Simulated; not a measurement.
# SnSrLi2B4, PBE: a self-consistent calculation at fixed positions

Program: an electronic-structure code (development build), plane waves with its own PAW datasets. The cell is a known structure type with other elements put in, at an estimated volume. It was generated, and needn't be a real material.

## Input

Lengths are in Å, energies in eV and positions fractional. Keys for the starting density, mixing and convergence are left out.

```yaml
crystal:
  lattice:
    - [-2.909402, 2.909402, 3.459475]
    - [2.909402, -2.909402, 3.459475]
    - [2.909402, 2.909402, -3.459475]
  atoms:
    - { symbol: Sn, position: [0.0, 0.0, 0.0] }
    - { symbol: Sr, position: [0.5, 0.5, 0.0] }
    - { symbol: Li, position: [0.25, 0.75, 0.5] }
    - { symbol: Li, position: [0.75, 0.25, 0.5] }
    - { symbol: B, position: [0.03526, 0.03526, 0.4132] }
    - { symbol: B, position: [0.96474, 0.37794, 0.0] }
    - { symbol: B, position: [0.62206, 0.62206, 0.5868] }
    - { symbol: B, position: [0.37794, 0.96474, 0.0] }
kpoints:
  mp_grid: { grid: [4, 4, 5], shift: [0.0, 0.0, 0.0] }
magnetization:
  spin_polarized: false
scf:
  occupations: { method: fermi_dirac }
  lower_state_search: "off"
hamiltonian:
  pseudopotentials: { kind: paw }
  xc: pbe
basis:
  ecutwfc: 420
```

## Result

- Free energy: -10589.4084 eV per cell, -1323.6761 eV per atom (its zero depends on the PAW datasets)
- Energy extrapolated to zero smearing: -10589.3122 eV per cell
- Valence electrons: 42
- k-points at the start of the run: 27
- Spin: not polarised

Electrons near each atom are the smooth valence density's integral over a sphere (radii in Å: Sn 1.40, Sr 1.40, Li 1.40, B 1.15). The spheres may overlap, only waves up to 11 Å⁻¹ are summed, and the values aren't ionic charges.

| Atom | Electrons |
|---|---|
| Sn 1 | 12.92 |
| Sr 2 | 8.24 |
| Li 3 | 3.25 |
| Li 4 | 3.25 |
| B 5 | 2.54 |
| B 6 | 2.54 |
| B 7 | 2.54 |
| B 8 | 2.54 |

Long-wave Fourier components of the smooth valence density, as its integral over the cell times exp(-iG·r), in electrons:

| h k l | d, Å | Re | Im |
|---|---|---|---|
| 0 1 0 | 4.453 | 4.92 | 0.00 |
| 0 1 -1 | 4.453 | 4.92 | 0.00 |
| 1 0 0 | 4.453 | 4.92 | 0.00 |
| 1 0 -1 | 4.453 | 4.92 | 0.00 |
| 0 0 1 | 4.114 | 12.6 | 0.00 |
| 1 -1 0 | 4.114 | 12.6 | 0.00 |
| 1 1 -1 | 3.459 | 6.67 | 0.00 |
| 1 -1 1 | 2.909 | 11.7 | 0.00 |
| 1 -1 -1 | 2.909 | 11.7 | 0.00 |
| 0 2 -1 | 2.648 | 14.6 | 3.27 |
| 1 1 0 | 2.648 | 14.6 | -3.27 |
| 1 1 -2 | 2.648 | 14.6 | -3.26 |
| 2 0 -1 | 2.648 | 14.6 | 3.27 |
| 0 1 1 | 2.436 | 2.79 | -1.43 |

This state isn't known to be the ground state.
